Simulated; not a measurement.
# LiBa2OsO6, r2SCAN: a self-consistent calculation at fixed positions

Program: an electronic-structure code (development build), plane waves with its own PAW datasets. The cell is a slab in vacuum. It was generated, and needn't be a real material.

## Input

Lengths are in Å, energies in eV and positions fractional. Keys for the starting density, mixing and convergence are left out.

```yaml
crystal:
  lattice:
    - [5.618427, 0.0, 0.0]
    - [-2.596454, 9.636605, 0.0]
    - [0.0, 0.0, 18.942584]
  atoms:
    - { symbol: Li, position: [0.561839, 0.300964, 0.47470113] }
    - { symbol: Ba, position: [0.429495, 0.968503, 0.51875905] }
    - { symbol: Ba, position: [0.77399, 0.680908, 0.45214025] }
    - { symbol: Os, position: [0.230921, 0.597808, 0.55127558] }
    - { symbol: O, position: [0.241405, 0.175748, 0.44872442] }
    - { symbol: O, position: [0.272488, 0.689307, 0.46182923] }
    - { symbol: O, position: [0.939305, 0.469241, 0.5106684] }
    - { symbol: O, position: [0.932154, 0.972623, 0.51522533] }
    - { symbol: O, position: [0.821071, 0.169368, 0.45694154] }
    - { symbol: O, position: [0.383712, 0.465126, 0.52515638] }
kpoints:
  mp_grid: { grid: [4, 2, 1], shift: [0.5, 0.5, 0.0] }
magnetization:
  spin_polarized: false
scf:
  occupations: { method: fermi_dirac }
  lower_state_search: "off"
hamiltonian:
  pseudopotentials: { kind: paw }
  xc: r2scan
efield:
  axis: 3
  dipole_correction: true
basis:
  ecutwfc: 500
```

## Result

- Free energy: -26930.6049 eV per cell, -2693.0605 eV per atom (its zero depends on the PAW datasets)
- Energy extrapolated to zero smearing: -26930.3186 eV per cell
- Valence electrons: 75
- k-points at the start of the run: 4
- Spin: not polarised

Electrons near each atom are the smooth valence density's integral over a sphere (radii in Å: Li 1.40, Ba 1.40, Os 1.40, O 0.95). The spheres may overlap, only waves up to 11 Å⁻¹ are summed, and the values aren't ionic charges.

| Atom | Electrons |
|---|---|
| Li 1 | 2.70 |
| Ba 2 | 7.31 |
| Ba 3 | 7.31 |
| Os 4 | 15.14 |
| O 5 | 5.29 |
| O 6 | 5.64 |
| O 7 | 5.52 |
| O 8 | 5.36 |
| O 9 | 5.25 |
| O 10 | 5.59 |

Long-wave Fourier components of the smooth valence density, as its integral over the cell times exp(-iG·r), in electrons:

| h k l | d, Å | Re | Im |
|---|---|---|---|
| 0 0 1 | 18.943 | -71.7 | -0.19 |
| 0 1 0 | 9.637 | -10.4 | 8.81 |
| 0 0 2 | 9.471 | 62.6 | 0.38 |
| 0 1 1 | 8.589 | 6.90 | -11.8 |
| 0 1 -1 | 8.589 | 12.6 | -4.48 |
| 0 1 2 | 6.755 | -2.76 | 12.9 |
| 0 1 -2 | 6.755 | -13.1 | -0.35 |
| 0 0 3 | 6.314 | -49.5 | -0.48 |
| 1 0 0 | 5.425 | 2.79 | -13.9 |
| 1 -1 0 | 5.361 | -7.85 | 10.5 |
| 0 1 3 | 5.281 | -1.23 | -12.4 |
| 0 1 -3 | 5.281 | 12.0 | 4.71 |
| 1 0 1 | 5.215 | 2.04 | 12.5 |
| 1 0 -1 | 5.215 | -7.42 | 13.6 |

This state isn't known to be the ground state.
